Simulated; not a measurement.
# Ru4Lu6Ge3, PBE: a self-consistent calculation at fixed positions

Program: an electronic-structure code (development build), plane waves with its own PAW datasets. The system is an isolated atom, molecule or cluster in a periodic box.

## Input

Lengths are in Å, energies in eV and positions fractional. Keys for the starting density, mixing and convergence are left out.

```yaml
crystal:
  lattice:
    - [14.377415, 0.0, 0.0]
    - [0.0, 13.977006, 0.0]
    - [0.0, 0.0, 14.482942]
  atoms:
    - { symbol: Ru, position: [0.393218378, 0.405274227, 0.552439226], spin: 2 }
    - { symbol: Lu, position: [0.539365712, 0.396929177, 0.69053754] }
    - { symbol: Ru, position: [0.688266159, 0.470556045, 0.567860716], spin: 2 }
    - { symbol: Ru, position: [0.485851591, 0.679335698, 0.470499947], spin: 2 }
    - { symbol: Ge, position: [0.525485937, 0.515247884, 0.523834262] }
    - { symbol: Lu, position: [0.410045159, 0.603508784, 0.673748433] }
    - { symbol: Lu, position: [0.311733841, 0.570598572, 0.453709976] }
    - { symbol: Lu, position: [0.633198803, 0.668011826, 0.607712888] }
    - { symbol: Ge, position: [0.337744647, 0.373543986, 0.390386358] }
    - { symbol: Lu, position: [0.551630747, 0.320664302, 0.460206704] }
    - { symbol: Ru, position: [0.468619716, 0.482305538, 0.361364266], spin: 2 }
    - { symbol: Ge, position: [0.430281377, 0.647279369, 0.30946246] }
    - { symbol: Lu, position: [0.644340463, 0.590671089, 0.379686897] }
kpoints:
  mp_grid: { grid: [1, 1, 1], shift: [0.0, 0.0, 0.0] }
magnetization:
  spin_polarized: true
scf:
  occupations: { method: fermi_dirac, width: 0.0625 }
hamiltonian:
  pseudopotentials: { kind: paw }
  xc: pbe
basis:
  ecutwfc: 420
```

## Result

- Free energy: -124780.6314 eV per cell, -9598.5101 eV per atom (its zero depends on the PAW datasets)
- Energy extrapolated to zero smearing: -124780.5700 eV per cell
- Valence electrons: 256
- k-points at the start of the run: 1
- Spin: collinear, with every site's spin moment under 0.01 μB

Electrons near each atom are the smooth valence density's integral over a sphere (radii in Å: Ru 1.40, Lu 1.40, Ge 1.40). The spheres may overlap, only waves up to 11 Å⁻¹ are summed, and the values aren't ionic charges.

| Atom | Electrons |
|---|---|
| Ru 1 | 15.06 |
| Lu 2 | 22.76 |
| Ru 3 | 14.92 |
| Ru 4 | 15.06 |
| Ge 5 | 13.40 |
| Lu 6 | 22.67 |
| Lu 7 | 22.83 |
| Lu 8 | 22.77 |
| Ge 9 | 12.85 |
| Lu 10 | 22.75 |
| Ru 11 | 15.16 |
| Ge 12 | 12.85 |
| Lu 13 | 22.74 |

Long-wave Fourier components of the smooth valence density, as its integral over the cell times exp(-iG·r), in electrons:

| h k l | d, Å | Re | Im |
|---|---|---|---|
| 0 0 1 | 14.483 | -188 | 7.04 |
| 1 0 0 | 14.377 | -191 | 0.18 |
| 0 1 0 | 13.977 | -186 | 26.0 |
| 1 0 1 | 10.204 | 121 | -10.9 |
| 1 0 -1 | 10.204 | 151 | 7.41 |
| 0 1 1 | 10.057 | 138 | -20.9 |
| 0 1 -1 | 10.057 | 133 | -10.0 |
| 1 1 0 | 10.022 | 132 | -9.64 |
| 1 -1 0 | 10.022 | 139 | 18.4 |
| 1 1 1 | 8.241 | -85.0 | 15.1 |
| 1 1 -1 | 8.241 | -94.0 | -6.94 |
| 1 -1 1 | 8.241 | -86.7 | -5.53 |
| 1 -1 -1 | 8.241 | -114 | -14.7 |
| 0 0 2 | 7.242 | 53.6 | 6.60 |

This state isn't known to be the ground state.
